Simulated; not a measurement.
# H4I6O2K2, LDA: a self-consistent calculation at fixed positions

Program: an electronic-structure code (development build), plane waves with its own PAW datasets. The cell is strained, with displaced atoms. It was generated, and needn't be a real material.

## Input

Lengths are in Å, energies in eV and positions fractional. Keys for the starting density, mixing and convergence are left out.

```yaml
crystal:
  lattice:
    - [4.6483, 0.008344, -0.034694]
    - [0.018109, 10.228202, -0.097748]
    - [0.252847, -0.083548, 8.533781]
  atoms:
    - { symbol: H, position: [0.39826, 0.797383, 0.380818] }
    - { symbol: H, position: [0.872001, 0.199388, 0.873792] }
    - { symbol: H, position: [0.348502, 0.651567, 0.335118] }
    - { symbol: H, position: [0.876382, 0.353285, 0.839094] }
    - { symbol: I, position: [0.391208, 0.036026, 0.000778] }
    - { symbol: I, position: [0.897987, 0.975601, 0.499851] }
    - { symbol: O, position: [0.395164, 0.724927, 0.298752] }
    - { symbol: O, position: [0.912048, 0.268113, 0.795295] }
    - { symbol: I, position: [0.918489, 0.443401, 0.407541] }
    - { symbol: I, position: [0.419913, 0.552537, 0.907903] }
    - { symbol: K, position: [0.907641, 0.759933, 0.118034] }
    - { symbol: K, position: [0.381829, 0.232538, 0.619782] }
    - { symbol: I, position: [0.164838, 0.249173, 0.200841] }
    - { symbol: I, position: [0.671242, 0.756162, 0.704844] }
kpoints:
  mp_grid: { grid: [4, 2, 2], shift: [0.5, 0.5, 0.5] }
magnetization:
  spin_polarized: false
scf:
  occupations: { method: fermi_dirac, width: 0.1431 }
  lower_state_search: "off"
hamiltonian:
  pseudopotentials: { kind: paw }
  xc: lda
basis:
  ecutwfc: 420
```

## Result

- Free energy: -48306.6493 eV per cell, -3450.4749 eV per atom (its zero depends on the PAW datasets)
- Energy extrapolated to zero smearing: -48306.6430 eV per cell
- Valence electrons: 136
- k-points at the start of the run: 8
- Spin: not polarised

Electrons near each atom are the smooth valence density's integral over a sphere (radii in Å: H 0.66, I 1.40, O 0.95, K 1.40). The spheres may overlap, only waves up to 11 Å⁻¹ are summed, and the values aren't ionic charges.

| Atom | Electrons |
|---|---|
| H 1 | 0.92 |
| H 2 | 0.96 |
| H 3 | 1.42 |
| H 4 | 1.07 |
| I 5 | 15.06 |
| I 6 | 15.04 |
| O 7 | 6.05 |
| O 8 | 5.95 |
| I 9 | 15.07 |
| I 10 | 15.04 |
| K 11 | 7.81 |
| K 12 | 7.82 |
| I 13 | 15.01 |
| I 14 | 14.96 |

Long-wave Fourier components of the smooth valence density, as its integral over the cell times exp(-iG·r), in electrons:

| h k l | d, Å | Re | Im |
|---|---|---|---|
| 0 1 0 | 10.227 | 1.33 | -1.54 |
| 0 0 1 | 8.534 | 0.32 | 0.11 |
| 0 1 -1 | 6.616 | 10.2 | -0.73 |
| 0 1 1 | 6.491 | -11.3 | 0.97 |
| 0 2 0 | 5.113 | -6.40 | -1.56 |
| 1 0 0 | 4.647 | 1.76 | -1.42 |
| 0 2 -1 | 4.424 | -6.85 | -21.2 |
| 0 2 1 | 4.349 | 5.44 | -21.1 |
| 0 0 2 | 4.267 | 6.30 | 4.64 |
| 1 1 0 | 4.237 | -20.8 | -16.3 |
| 1 -1 0 | 4.224 | 21.4 | 16.3 |
| 1 0 1 | 4.120 | -39.7 | -44.5 |
| 1 0 -1 | 4.044 | -7.81 | -2.71 |
| 0 1 -2 | 3.966 | 16.5 | 22.7 |

This state isn't known to be the ground state.
